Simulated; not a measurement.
# CoF3Cs, PBE: a self-consistent calculation at fixed positions

Program: an electronic-structure code (development build), plane waves with its own PAW datasets. The cell is a known structure type with other elements put in, at an estimated volume. It was generated, and needn't be a real material.

## Input

Lengths are in Å, energies in eV and positions fractional. Keys for the starting density, mixing and convergence are left out.

```yaml
crystal:
  lattice:
    - [4.05768869, 0.0, 0.0]
    - [0.0, 4.05768869, 0.0]
    - [0.0, 0.0, 4.05768869]
  atoms:
    - { symbol: Co, position: [0.0, 0.0, 0.0], spin: 3.0 }
    - { symbol: F, position: [0.5, 0.0, 0.0] }
    - { symbol: F, position: [0.0, 0.5, 0.0] }
    - { symbol: F, position: [0.0, 0.0, 0.5] }
    - { symbol: Cs, position: [0.5, 0.5, 0.5] }
kpoints:
  mp_grid: { grid: [5, 5, 5], shift: [0.5, 0.5, 0.5] }
magnetization:
  spin_polarized: true
scf:
  occupations: { method: fermi_dirac }
hamiltonian:
  pseudopotentials: { kind: paw }
  xc: pbe
basis:
  ecutwfc: 420
```

## Result

- Free energy: -13223.7017 eV per cell, -2644.7403 eV per atom (its zero depends on the PAW datasets)
- Energy extrapolated to zero smearing: -13223.6368 eV per cell
- Valence electrons: 47
- k-points at the start of the run: 10
- Spin: collinear
- Total spin moment of the cell: about 3.0 μB

Electrons near each atom are the smooth valence density's integral over a sphere (radii in Å: Co 1.39, F 0.96, Cs 1.40). The spheres may overlap, only waves up to 11 Å⁻¹ are summed, and the values aren't ionic charges. The spin moments are the program's own, from other spheres that don't overlap.

| Atom | Electrons | Spin moment, μB |
|---|---|---|
| Co 1 | 16.56 | 2.55 |
| F 2 | 6.74 | 0.09 |
| F 3 | 6.74 | 0.09 |
| F 4 | 6.74 | 0.09 |
| Cs 5 | 6.82 | 0.00 |

Long-wave Fourier components of the smooth valence density, as the integral over the cell of the density times exp(-iG·r), in electrons:

| h k l | d, Å | Re | Im |
|---|---|---|---|
| 0 0 1 | 4.058 | 15.3 | 0.00 |
| 0 1 0 | 4.058 | 15.3 | 0.00 |
| 1 0 0 | 4.058 | 15.3 | 0.00 |
| 0 1 1 | 2.869 | 9.52 | 0.00 |
| 0 1 -1 | 2.869 | 9.52 | 0.00 |
| 1 0 1 | 2.869 | 9.52 | 0.00 |
| 1 0 -1 | 2.869 | 9.52 | 0.00 |
| 1 1 0 | 2.869 | 9.52 | 0.00 |
| 1 -1 0 | 2.869 | 9.52 | 0.00 |
| 1 1 1 | 2.343 | -4.62 | 0.00 |
| 1 1 -1 | 2.343 | -4.62 | 0.00 |
| 1 -1 1 | 2.343 | -4.62 | 0.00 |
| 1 -1 -1 | 2.343 | -4.62 | 0.00 |
| 0 0 2 | 2.029 | 22.6 | 0.00 |

This state isn't known to be the ground state.
